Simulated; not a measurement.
# B2Be4O6F2, a composed functional: a self-consistent calculation at fixed positions

Program: an electronic-structure code (development build), plane waves with its own PAW datasets. The cell is a known structure type with other elements put in, at an estimated volume, with no exact symmetry. It was generated, and needn't be a real material.

## Input

Lengths are in Å, energies in eV and positions fractional. Keys for the starting density, mixing and convergence are left out.

```yaml
crystal:
  lattice:
    - [4.52306338, 0.01595864, -0.04120071]
    - [-2.24771168, 3.91824547, -0.02390359]
    - [-2.33407294, 1.20453867, 8.50559934]
  atoms:
    - { symbol: B, position: [0.77214, 0.284134, 0.243527] }
    - { symbol: B, position: [0.295713, 0.763546, 0.737877] }
    - { symbol: Be, position: [0.405643, 0.555718, 0.278192] }
    - { symbol: Be, position: [0.041438, 0.896143, 0.202229] }
    - { symbol: Be, position: [0.500622, 0.395978, 0.678704] }
    - { symbol: Be, position: [0.968141, 0.102326, 0.801646] }
    - { symbol: O, position: [0.070163, 0.267038, 0.272604] }
    - { symbol: O, position: [0.768092, 0.539891, 0.259925] }
    - { symbol: O, position: [0.45764, 0.951946, 0.269216] }
    - { symbol: O, position: [0.933484, 0.774571, 0.768509] }
    - { symbol: O, position: [0.242592, 0.459443, 0.7395] }
    - { symbol: O, position: [0.534158, 0.05956, 0.730896] }
    - { symbol: F, position: [0.494662, 0.491269, 0.522599] }
    - { symbol: F, position: [0.966273, 0.967434, 0.001276] }
kpoints:
  mp_grid: { grid: [5, 5, 2], shift: [0.5, 0.0, 0.0] }
magnetization:
  spin_polarized: false
scf:
  occupations: { method: fermi_dirac }
  lower_state_search: "off"
hamiltonian:
  pseudopotentials: { kind: paw }
  xc: { exchange: r2scan, correlation: pbesol }
basis:
  ecutwfc: 500
```

## Result

- Free energy: -5747.0987 eV per cell, -410.5070 eV per atom (its zero depends on the PAW datasets)
- Energy extrapolated to zero smearing: -5747.0987 eV per cell
- Valence electrons: 64
- k-points at the start of the run: 26
- Spin: not polarised

Electrons near each atom are the smooth valence density's integral over a sphere (radii in Å: B 1.15, Be 1.31, O 0.95, F 0.96). The spheres may overlap, only waves up to 11 Å⁻¹ are summed, and the values aren't ionic charges.

| Atom | Electrons |
|---|---|
| B 1 | 5.89 |
| B 2 | 5.56 |
| Be 3 | 4.16 |
| Be 4 | 3.74 |
| Be 5 | 6.03 |
| Be 6 | 4.45 |
| O 7 | 6.10 |
| O 8 | 6.21 |
| O 9 | 5.92 |
| O 10 | 5.83 |
| O 11 | 6.18 |
| O 12 | 6.16 |
| F 13 | 6.89 |
| F 14 | 6.79 |

Long-wave Fourier components of the smooth valence density, as the integral over the cell of the density times exp(-iG·r), in electrons:

| h k l | d, Å | Re | Im |
|---|---|---|---|
| 0 0 1 | 8.497 | -2.39 | 0.98 |
| 0 0 2 | 4.249 | -25.0 | 0.10 |
| 0 1 0 | 3.893 | -0.38 | 0.45 |
| 1 0 0 | 3.869 | -0.03 | 0.30 |
| 1 -1 -1 | 3.865 | 1.61 | -3.61 |
| 1 0 -1 | 3.785 | 8.35 | 4.20 |
| 1 -1 0 | 3.731 | 7.23 | -0.06 |
| 0 1 1 | 3.728 | 6.68 | 3.81 |
| 0 1 -1 | 3.376 | 17.1 | 2.04 |
| 1 -1 -2 | 3.338 | 16.7 | 0.58 |
| 1 0 1 | 3.306 | 18.4 | 0.37 |
| 1 0 -2 | 3.154 | 0.65 | -2.49 |
| 1 -1 1 | 3.095 | 0.81 | 1.47 |
| 0 1 2 | 3.077 | -0.30 | 2.84 |

This state isn't known to be the ground state.
